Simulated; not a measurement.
# O8H2Ga2, PBE: a self-consistent calculation at fixed positions

Program: an electronic-structure code (development build), plane waves with its own PAW datasets. The cell is a known structure type with other elements put in, then strained and with its atoms displaced. It was generated, and needn't be a real material.

## Input

Lengths are in Å, energies in eV and positions fractional. Keys for the starting density, mixing and convergence are left out.

```yaml
crystal:
  lattice:
    - [-0.003299, 3.58423, -0.106883]
    - [6.027847, -1.797621, 0.096649]
    - [1.892529, 0.175646, -6.084776]
  atoms:
    - { symbol: O, position: [0.123912, 0.29779, 0.477386] }
    - { symbol: O, position: [0.879449, 0.695466, 0.516399] }
    - { symbol: O, position: [0.236335, 0.528288, 0.856513] }
    - { symbol: O, position: [0.775178, 0.489871, 0.157413] }
    - { symbol: H, position: [0.096524, 0.195579, 0.770775] }
    - { symbol: H, position: [0.911821, 0.795999, 0.227102] }
    - { symbol: O, position: [0.342639, 0.709243, 0.189966] }
    - { symbol: O, position: [0.635873, 0.27242, 0.798666] }
    - { symbol: O, position: [0.065458, 0.115044, 0.122533] }
    - { symbol: O, position: [0.986294, 0.888929, 0.85969] }
    - { symbol: Ga, position: [0.192351, 0.402769, 0.212886] }
    - { symbol: Ga, position: [0.859176, 0.607727, 0.803951] }
kpoints:
  mp_grid: { grid: [5, 3, 3], shift: [0.0, 0.0, 0.0] }
magnetization:
  spin_polarized: false
scf:
  occupations: { method: fermi_dirac }
  lower_state_search: "off"
hamiltonian:
  pseudopotentials: { kind: paw }
  xc: pbe
basis:
  ecutwfc: 420
```

## Result

- Free energy: -12108.4276 eV per cell, -1009.0356 eV per atom (its zero depends on the PAW datasets)
- Energy extrapolated to zero smearing: -12108.1105 eV per cell
- Valence electrons: 76
- k-points at the start of the run: 23
- Spin: not polarised

Electrons near each atom are the smooth valence density's integral over a sphere (radii in Å: O 0.95, H 0.66, Ga 1.40). The spheres may overlap, only waves up to 11 Å⁻¹ are summed, and the values aren't ionic charges.

| Atom | Electrons |
|---|---|
| O 1 | 5.54 |
| O 2 | 5.40 |
| O 3 | 5.75 |
| O 4 | 5.64 |
| H 5 | 0.32 |
| H 6 | 0.32 |
| O 7 | 5.35 |
| O 8 | 5.25 |
| O 9 | 5.28 |
| O 10 | 5.35 |
| Ga 11 | 14.43 |
| Ga 12 | 14.30 |

Long-wave Fourier components of the smooth valence density, as its integral over the cell times exp(-iG·r), in electrons:

| h k l | d, Å | Re | Im |
|---|---|---|---|
| 0 0 1 | 6.090 | 13.3 | -0.27 |
| 0 1 0 | 5.766 | -25.9 | 0.94 |
| 0 1 1 | 4.970 | -11.7 | 3.26 |
| 0 1 -1 | 3.687 | 5.42 | -0.63 |
| 1 -1 0 | 3.437 | 6.88 | -1.75 |
| 1 0 0 | 3.400 | 21.4 | -3.58 |
| 1 0 1 | 3.166 | -15.3 | 0.70 |
| 0 1 2 | 3.089 | 7.70 | -0.99 |
| 0 0 2 | 3.045 | -17.5 | 1.68 |
| 1 -1 -1 | 3.033 | -20.7 | 1.53 |
| 0 2 1 | 2.960 | 21.2 | -3.67 |
| 1 -1 1 | 2.956 | 18.0 | -3.47 |
| 0 2 0 | 2.883 | -0.54 | -2.49 |
| 1 0 -1 | 2.805 | 16.3 | -3.08 |

This state isn't known to be the ground state.
